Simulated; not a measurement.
# Fe2F6Na2, r2SCAN +U: a self-consistent calculation at fixed positions

Program: an electronic-structure code (development build), plane waves with its own PAW datasets. The cell is a known structure type with other elements put in, at an estimated volume. It was generated, and needn't be a real material.

## Input

Lengths are in Å, energies in eV and positions fractional. Keys for the starting density, mixing and convergence are left out.

```yaml
crystal:
  lattice:
    - [0.0, 4.27796311, 4.27796311]
    - [4.27796311, 0.0, 4.27796311]
    - [4.27796311, 4.27796311, 0.0]
  atoms:
    - { symbol: Fe, position: [0.0, 0.0, 0.0], spin: 4.0 }
    - { symbol: Fe, position: [0.5, 0.5, 0.5], spin: -4.0 }
    - { symbol: F, position: [0.75, 0.25, 0.25] }
    - { symbol: F, position: [0.25, 0.75, 0.75] }
    - { symbol: F, position: [0.25, 0.75, 0.25] }
    - { symbol: F, position: [0.75, 0.25, 0.75] }
    - { symbol: F, position: [0.25, 0.25, 0.75] }
    - { symbol: F, position: [0.75, 0.75, 0.25] }
    - { symbol: Na, position: [0.25, 0.25, 0.25] }
    - { symbol: Na, position: [0.75, 0.75, 0.75] }
kpoints:
  mp_grid: { grid: [4, 4, 4], shift: [0.0, 0.0, 0.0] }
magnetization:
  spin_polarized: true
scf:
  occupations: { method: fermi_dirac, width: 0.0165 }
hamiltonian:
  pseudopotentials: { kind: paw }
  xc: r2scan
  hubbard:
    projectors: all-electron-ortho-atomic
    sites: [{ species: Fe, l: d, u_eff: 1.67 }]
basis:
  ecutwfc: 500
```

## Result

- Free energy: -16814.1534 eV per cell, -1681.4153 eV per atom (its zero depends on the PAW datasets)
- Energy extrapolated to zero smearing: -16814.1534 eV per cell
- Valence electrons: 92
- k-points at the start of the run: 36 (the crystal's symmetry wasn't imposed)
- Spin: collinear
- Total spin moment of the cell: about 0.0 μB

Electrons near each atom are the smooth valence density's integral over a sphere (radii in Å: Fe 1.40, F 0.96, Na 1.40). The spheres may overlap, only waves up to 11 Å⁻¹ are summed, and the values aren't ionic charges. The spin moments are the program's own, from other spheres that don't overlap.

| Atom | Electrons | Spin moment, μB |
|---|---|---|
| Fe 1 | 15.03 | 3.53 |
| Fe 2 | 15.03 | -3.53 |
| F 3 | 6.72 | -0.01 |
| F 4 | 6.72 | -0.01 |
| F 5 | 6.72 | 0.01 |
| F 6 | 6.72 | 0.01 |
| F 7 | 6.72 | 0.01 |
| F 8 | 6.72 | 0.01 |
| Na 9 | 8.06 | 0.00 |
| Na 10 | 8.06 | 0.00 |

Long-wave Fourier components of the smooth valence density, as the integral over the cell of the density times exp(-iG·r), in electrons:

| h k l | d, Å | Re | Im |
|---|---|---|---|
| 0 1 1 | 4.278 | 24.0 | 0.00 |
| 1 0 1 | 4.278 | 23.9 | 0.00 |
| 1 1 0 | 4.278 | 23.9 | 0.00 |
| 0 1 -1 | 3.025 | 24.8 | 0.00 |
| 1 0 -1 | 3.025 | 24.8 | 0.00 |
| 1 1 2 | 3.025 | 24.8 | 0.00 |
| 1 2 1 | 3.025 | 24.8 | 0.00 |
| 1 -1 0 | 3.025 | 24.8 | 0.00 |
| 2 1 1 | 3.025 | 24.7 | 0.00 |
| 0 1 2 | 2.580 | -0.13 | 0.00 |
| 0 2 1 | 2.580 | -0.13 | 0.00 |
| 1 0 2 | 2.580 | 0.13 | 0.00 |
| 1 1 -1 | 2.580 | 0.13 | 0.00 |
| 1 2 0 | 2.580 | 0.13 | 0.00 |

This state isn't known to be the ground state.
